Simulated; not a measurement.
# Cl, r2SCAN: a self-consistent calculation at fixed positions

Program: an electronic-structure code (development build), plane waves with its own PAW datasets. The cell is a known structure type with other elements put in, at an estimated volume. It was generated, and needn't be a real material.

## Input

Lengths are in Å, energies in eV and positions fractional. Keys for the starting density, mixing and convergence are left out.

```yaml
crystal:
  lattice:
    - [-1.96428, 1.96428, 1.96428]
    - [1.96428, -1.96428, 1.96428]
    - [1.96428, 1.96428, -1.96428]
  atoms:
    - { symbol: Cl, position: [0.0, 0.0, 0.0] }
kpoints:
  mp_grid: { grid: [6, 6, 6], shift: [0.0, 0.0, 0.0] }
magnetization:
  spin_polarized: false
scf:
  occupations: { method: fermi_dirac }
  lower_state_search: "off"
hamiltonian:
  pseudopotentials: { kind: paw }
  xc: r2scan
basis:
  ecutwfc: 500
```

## Result

- Free energy: -1082.5294 eV per cell, -1082.5294 eV per atom (its zero depends on the PAW datasets)
- Energy extrapolated to zero smearing: -1082.4840 eV per cell
- Valence electrons: 7
- k-points at the start of the run: 16
- Spin: not polarised

Electrons near each atom are the smooth valence density's integral over a sphere (radii in Å: Cl 1.28). The spheres may overlap, only waves up to 11 Å⁻¹ are summed, and the values aren't ionic charges.

| Atom | Electrons |
|---|---|
| Cl 1 | 5.80 |

Long-wave Fourier components of the smooth valence density, as its integral over the cell times exp(-iG·r), in electrons:

| h k l | d, Å | Re | Im |
|---|---|---|---|
| 0 0 1 | 2.778 | 2.98 | 0.00 |
| 0 1 0 | 2.778 | 2.98 | 0.00 |
| 0 1 -1 | 2.778 | 2.98 | 0.00 |
| 1 0 0 | 2.778 | 2.98 | 0.00 |
| 1 0 -1 | 2.778 | 2.98 | 0.00 |
| 1 -1 0 | 2.778 | 2.98 | 0.00 |
| 1 1 -1 | 1.964 | 1.26 | 0.00 |
| 1 -1 1 | 1.964 | 1.26 | 0.00 |
| 1 -1 -1 | 1.964 | 1.26 | 0.00 |
| 0 1 1 | 1.604 | 0.47 | 0.00 |
| 0 1 -2 | 1.604 | 0.47 | 0.00 |
| 0 2 -1 | 1.604 | 0.47 | 0.00 |
| 1 0 1 | 1.604 | 0.47 | 0.00 |
| 1 0 -2 | 1.604 | 0.47 | 0.00 |

This state isn't known to be the ground state.
